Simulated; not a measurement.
# SF, r2SCAN: a self-consistent calculation at fixed positions

Program: an electronic-structure code (development build), plane waves with its own PAW datasets. The system is an isolated atom, molecule or cluster in a periodic box.

## Input

Lengths are in Å, energies in eV and positions fractional. Keys for the starting density, mixing and convergence are left out.

```yaml
crystal:
  lattice:
    - [9.041036, 0.0, 0.0]
    - [0.0, 8.093951, 0.0]
    - [0.0, 0.0, 9.404725]
  atoms:
    - { symbol: S, position: [0.452038343, 0.481382968, 0.570027429], spin: 1.0 }
    - { symbol: F, position: [0.547961657, 0.518617032, 0.429972571] }
kpoints:
  mp_grid: { grid: [1, 1, 1], shift: [0.0, 0.0, 0.0] }
magnetization:
  spin_polarized: true
scf:
  occupations: { method: fermi_dirac, width: 0.0158 }
hamiltonian:
  pseudopotentials: { kind: paw }
  xc: r2scan
basis:
  ecutwfc: 500
```

## Result

- Free energy: -1712.6467 eV per cell, -856.3233 eV per atom (its zero depends on the PAW datasets)
- Energy extrapolated to zero smearing: -1712.6467 eV per cell
- Valence electrons: 13
- k-points at the start of the run: 1
- Spin: collinear
- Total spin moment of the cell: about 1.0 μB

Electrons near each atom are the smooth valence density's integral over a sphere (radii in Å: S 1.32, F 0.96). The spheres may overlap, only waves up to 11 Å⁻¹ are summed, and the values aren't ionic charges. The spin moments are the program's own, from other spheres that don't overlap.

| Atom | Electrons | Spin moment, μB |
|---|---|---|
| S 1 | 5.58 | 0.23 |
| F 2 | 6.76 | 0.10 |

Long-wave Fourier components of the smooth valence density, as its integral over the cell times exp(-iG·r), in electrons:

| h k l | d, Å | Re | Im |
|---|---|---|---|
| 0 0 1 | 9.405 | -11.1 | -0.63 |
| 1 0 0 | 9.041 | -11.6 | 0.46 |
| 0 1 0 | 8.094 | -12.0 | 0.18 |
| 1 0 1 | 6.518 | 11.3 | 0.27 |
| 1 0 -1 | 6.518 | 8.53 | -1.13 |
| 0 1 1 | 6.135 | 10.8 | 0.58 |
| 0 1 -1 | 6.135 | 9.69 | -0.94 |
| 1 1 0 | 6.030 | 10.3 | -0.77 |
| 1 -1 0 | 6.030 | 11.1 | -0.34 |
| 1 1 1 | 5.077 | -10.6 | -0.05 |
| 1 1 -1 | 5.077 | -7.03 | 1.48 |
| 1 -1 1 | 5.077 | -10.3 | -0.55 |
| 1 -1 -1 | 5.077 | -8.76 | 1.16 |
| 0 0 2 | 4.702 | 6.60 | 1.67 |

This state isn't known to be the ground state.
